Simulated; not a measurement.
# La2Cu2Ga5, PBE: a self-consistent calculation at fixed positions

Program: an electronic-structure code (development build), plane waves with its own PAW datasets. The cell is a crystal's, with a point defect. It was generated, and needn't be a real material.

## Input

Lengths are in Å, energies in eV and positions fractional. Keys for the starting density, mixing and convergence are left out.

```yaml
crystal:
  lattice:
    - [-2.180725, 2.150155, 5.192441]
    - [4.286963, -0.007858, -0.027317]
    - [2.165009, 6.2827, -5.130102]
  atoms:
    - { symbol: La, position: [0.189194, 0.113409, 0.933385] }
    - { symbol: La, position: [0.711375, 0.150171, 0.439276] }
    - { symbol: Cu, position: [0.281517, 0.521083, 0.236538] }
    - { symbol: Cu, position: [0.786557, 0.529025, 0.737094] }
    - { symbol: Ga, position: [0.814528, 0.351265, 0.050655] }
    - { symbol: Ga, position: [0.059419, 0.865599, 0.315606] }
    - { symbol: Ga, position: [0.59392, 0.904338, 0.809582] }
    - { symbol: Ga, position: [0.133339, 0.741202, 0.625933] }
    - { symbol: Ga, position: [0.626875, 0.745295, 0.124519] }
kpoints:
  mp_grid: { grid: [4, 5, 3], shift: [0.0, 0.5, 0.5] }
magnetization:
  spin_polarized: false
scf:
  occupations: { method: fermi_dirac }
  lower_state_search: "off"
hamiltonian:
  pseudopotentials: { kind: paw }
  xc: pbe
basis:
  ecutwfc: 420
```

## Result

- Free energy: -44669.0692 eV per cell, -4963.2299 eV per atom (its zero depends on the PAW datasets)
- Energy extrapolated to zero smearing: -44668.9933 eV per cell
- Valence electrons: 125
- k-points at the start of the run: 31
- Spin: not polarised

Electrons near each atom are the smooth valence density's integral over a sphere (radii in Å: La 1.40, Cu 1.40, Ga 1.40). The spheres may overlap, only waves up to 11 Å⁻¹ are summed, and the values aren't ionic charges.

| Atom | Electrons |
|---|---|
| La 1 | 8.20 |
| La 2 | 8.19 |
| Cu 3 | 18.60 |
| Cu 4 | 18.71 |
| Ga 5 | 12.22 |
| Ga 6 | 12.21 |
| Ga 7 | 12.22 |
| Ga 8 | 12.20 |
| Ga 9 | 12.43 |

Long-wave Fourier components of the smooth valence density, as its integral over the cell times exp(-iG·r), in electrons:

| h k l | d, Å | Re | Im |
|---|---|---|---|
| 0 0 1 | 7.766 | 11.1 | -3.23 |
| 1 0 0 | 5.371 | 6.87 | 12.5 |
| 1 0 -1 | 5.162 | 12.0 | 9.22 |
| 1 -1 -1 | 3.977 | -16.4 | 25.4 |
| 0 1 0 | 3.941 | -15.7 | 22.5 |
| 1 0 1 | 3.924 | -32.7 | 10.7 |
| 0 0 2 | 3.883 | -30.1 | -9.29 |
| 1 -1 0 | 3.775 | -10.5 | -2.39 |
| 0 1 1 | 3.749 | -6.40 | -3.88 |
| 1 0 -2 | 3.688 | -1.24 | 6.63 |
| 1 -1 -2 | 3.344 | -7.90 | -8.21 |
| 0 1 -1 | 3.319 | -2.41 | -11.1 |
| 1 -1 1 | 3.011 | 27.8 | 0.44 |
| 0 1 2 | 3.001 | 28.1 | -0.78 |

This state isn't known to be the ground state.
